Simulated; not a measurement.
# Al2P2O8, a composed functional: a self-consistent calculation at fixed positions

Program: an electronic-structure code (development build), plane waves with its own PAW datasets. The cell matches entry 2012414 of the Crystallography Open Database, at 1.041 times its volume per atom.

## Input

Lengths are in Å, energies in eV and positions fractional. Keys for the starting density, mixing and convergence are left out.

```yaml
crystal:
  lattice:
    - [5.148693, 0.0, 0.0]
    - [-2.538439, 4.467788, 0.0]
    - [0.0, 0.0, 8.410927]
  atoms:
    - { symbol: Al, position: [0.3515, 0.6324, 0.0625] }
    - { symbol: Al, position: [0.6485, 0.3676, 0.5625] }
    - { symbol: P, position: [0.3152, 0.7015, 0.4368] }
    - { symbol: P, position: [0.6848, 0.2985, 0.9368] }
    - { symbol: O, position: [0.3347, 0.6661, 0.2616] }
    - { symbol: O, position: [0.6653, 0.3339, 0.7616] }
    - { symbol: O, position: [0.537, 0.973, 0.9763] }
    - { symbol: O, position: [0.463, 0.027, 0.4763] }
    - { symbol: O, position: [0.005, 0.443, 0.9851] }
    - { symbol: O, position: [0.995, 0.557, 0.4851] }
    - { symbol: O, position: [0.536, 0.441, 0.0247] }
    - { symbol: O, position: [0.464, 0.559, 0.5247] }
kpoints:
  mp_grid: { grid: [4, 4, 2], shift: [0.0, 0.5, 0.0] }
magnetization:
  spin_polarized: false
scf:
  occupations: { method: fermi_dirac, width: 0.0689 }
  lower_state_search: "off"
hamiltonian:
  pseudopotentials: { kind: paw }
  xc: { exchange: slater, correlation: lda }
basis:
  ecutwfc: 420
```

## Result

- Free energy: -6931.4281 eV per cell, -577.6190 eV per atom (its zero depends on the PAW datasets)
- Energy extrapolated to zero smearing: -6931.4281 eV per cell
- Valence electrons: 64
- k-points at the start of the run: 16
- Spin: not polarised

Electrons near each atom are the smooth valence density's integral over a sphere (radii in Å: Al 1.40, P 1.39, O 0.95). The spheres may overlap, only waves up to 11 Å⁻¹ are summed, and the values aren't ionic charges.

| Atom | Electrons |
|---|---|
| Al 1 | 5.18 |
| Al 2 | 5.18 |
| P 3 | 10.72 |
| P 4 | 10.72 |
| O 5 | 6.04 |
| O 6 | 6.04 |
| O 7 | 6.04 |
| O 8 | 6.04 |
| O 9 | 6.04 |
| O 10 | 6.04 |
| O 11 | 6.04 |
| O 12 | 6.04 |

Long-wave Fourier components of the smooth valence density, as the integral over the cell of the density times exp(-iG·r), in electrons:

| h k l | d, Å | Re | Im |
|---|---|---|---|
| 1 0 0 | 4.477 | -19.3 | 0.00 |
| 0 1 0 | 4.468 | -18.2 | 0.00 |
| 1 -1 0 | 4.446 | -20.8 | 0.00 |
| 0 0 2 | 4.205 | 25.2 | 5.52 |
| 1 0 1 | 3.952 | -11.1 | 7.57 |
| 1 0 -1 | 3.952 | 11.1 | 7.57 |
| 0 1 1 | 3.946 | 10.7 | -9.10 |
| 0 1 -1 | 3.946 | -10.7 | -9.10 |
| 1 -1 1 | 3.930 | 8.99 | 0.38 |
| 1 -1 -1 | 3.930 | -8.99 | 0.38 |
| 1 0 2 | 3.065 | -4.66 | 0.67 |
| 1 0 -2 | 3.065 | -4.66 | -0.67 |
| 0 1 2 | 3.062 | -4.43 | 2.79 |
| 0 1 -2 | 3.062 | -4.43 | -2.79 |

This state isn't known to be the ground state.
